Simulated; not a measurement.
# Cu2FeC6N6, a composed functional: a self-consistent calculation at fixed positions

Program: an electronic-structure code (development build), plane waves with its own PAW datasets. The cell is a slab in vacuum. It was generated, and needn't be a real material.

## Input

Lengths are in Å, energies in eV and positions fractional. Keys for the starting density, mixing and convergence are left out.

```yaml
crystal:
  lattice:
    - [7.039899, 0.0, 0.0]
    - [0.091814, -7.033644, 0.0]
    - [0.0, 0.0, 20.30394502]
  atoms:
    - { symbol: Cu, position: [0.598731, 0.407443, 0.42774159] }
    - { symbol: Cu, position: [0.595988, 0.895032, 0.54588814] }
    - { symbol: Fe, position: [0.09145, 0.919536, 0.4219221] }
    - { symbol: C, position: [0.098407, 0.89314, 0.52158372] }
    - { symbol: C, position: [0.900325, 0.724392, 0.42119682] }
    - { symbol: C, position: [0.605275, 0.408913, 0.58136215] }
    - { symbol: C, position: [0.276919, 0.08284, 0.42453857] }
    - { symbol: C, position: [0.900152, 0.086356, 0.42558228] }
    - { symbol: C, position: [0.287094, 0.710727, 0.4296716] }
    - { symbol: "N", position: [0.099477, 0.899267, 0.57942855] }
    - { symbol: "N", position: [0.797622, 0.604659, 0.41863786] }
    - { symbol: "N", position: [0.605066, 0.395131, 0.519722] }
    - { symbol: "N", position: [0.417859, 0.216476, 0.42750869] }
    - { symbol: "N", position: [0.785859, 0.203434, 0.42422589] }
    - { symbol: "N", position: [0.408397, 0.599032, 0.42794429] }
kpoints:
  mp_grid: { grid: [3, 3, 1], shift: [0.0, 0.5, 0.0] }
magnetization:
  spin_polarized: false
scf:
  occupations: { method: fermi_dirac, width: 0.09 }
  lower_state_search: "off"
hamiltonian:
  pseudopotentials: { kind: paw }
  xc: { exchange: { rpbe: 0.78, slater: 0.22 }, correlation: lda }
efield:
  axis: 3
  dipole_correction: true
  amplitude: -0.236
basis:
  ecutwfc: 420
```

## Result

- Free energy: -21611.6897 eV per cell, -1440.7793 eV per atom (its zero depends on the PAW datasets)
- Energy extrapolated to zero smearing: -21611.5530 eV per cell
- Valence electrons: 108
- k-points at the start of the run: 5
- Spin: not polarised

Electrons near each atom are the smooth valence density's integral over a sphere (radii in Å: Cu 1.40, Fe 1.40, C 1.06, N 1.02). The spheres may overlap, only waves up to 11 Å⁻¹ are summed, and the values aren't ionic charges.

| Atom | Electrons |
|---|---|
| Cu 1 | 19.57 |
| Cu 2 | 17.64 |
| Fe 3 | 17.04 |
| C 4 | 4.52 |
| C 5 | 4.82 |
| C 6 | 4.08 |
| C 7 | 4.05 |
| C 8 | 4.83 |
| C 9 | 4.63 |
| N 10 | 5.20 |
| N 11 | 5.46 |
| N 12 | 5.19 |
| N 13 | 4.93 |
| N 14 | 5.41 |
| N 15 | 5.41 |

Long-wave Fourier components of the smooth valence density, as its integral over the cell times exp(-iG·r), in electrons:

| h k l | d, Å | Re | Im |
|---|---|---|---|
| 0 0 1 | 20.304 | -97.3 | -21.0 |
| 0 0 2 | 10.152 | 68.4 | 35.5 |
| 1 0 0 | 7.039 | -17.5 | 13.9 |
| 0 1 0 | 7.034 | 11.3 | 8.23 |
| 0 0 3 | 6.768 | -29.6 | -39.6 |
| 1 0 1 | 6.651 | 16.0 | -15.9 |
| 1 0 -1 | 6.651 | 17.8 | -10.2 |
| 0 1 1 | 6.646 | -14.9 | -2.89 |
| 0 1 -1 | 6.646 | -6.47 | -12.6 |
| 1 0 2 | 5.785 | -13.2 | 15.8 |
| 1 0 -2 | 5.785 | -17.0 | 5.37 |
| 0 1 2 | 5.782 | 16.9 | -2.82 |
| 0 1 -2 | 5.782 | 0.91 | 15.7 |
| 0 0 4 | 5.076 | -8.86 | 32.2 |

This state isn't known to be the ground state.
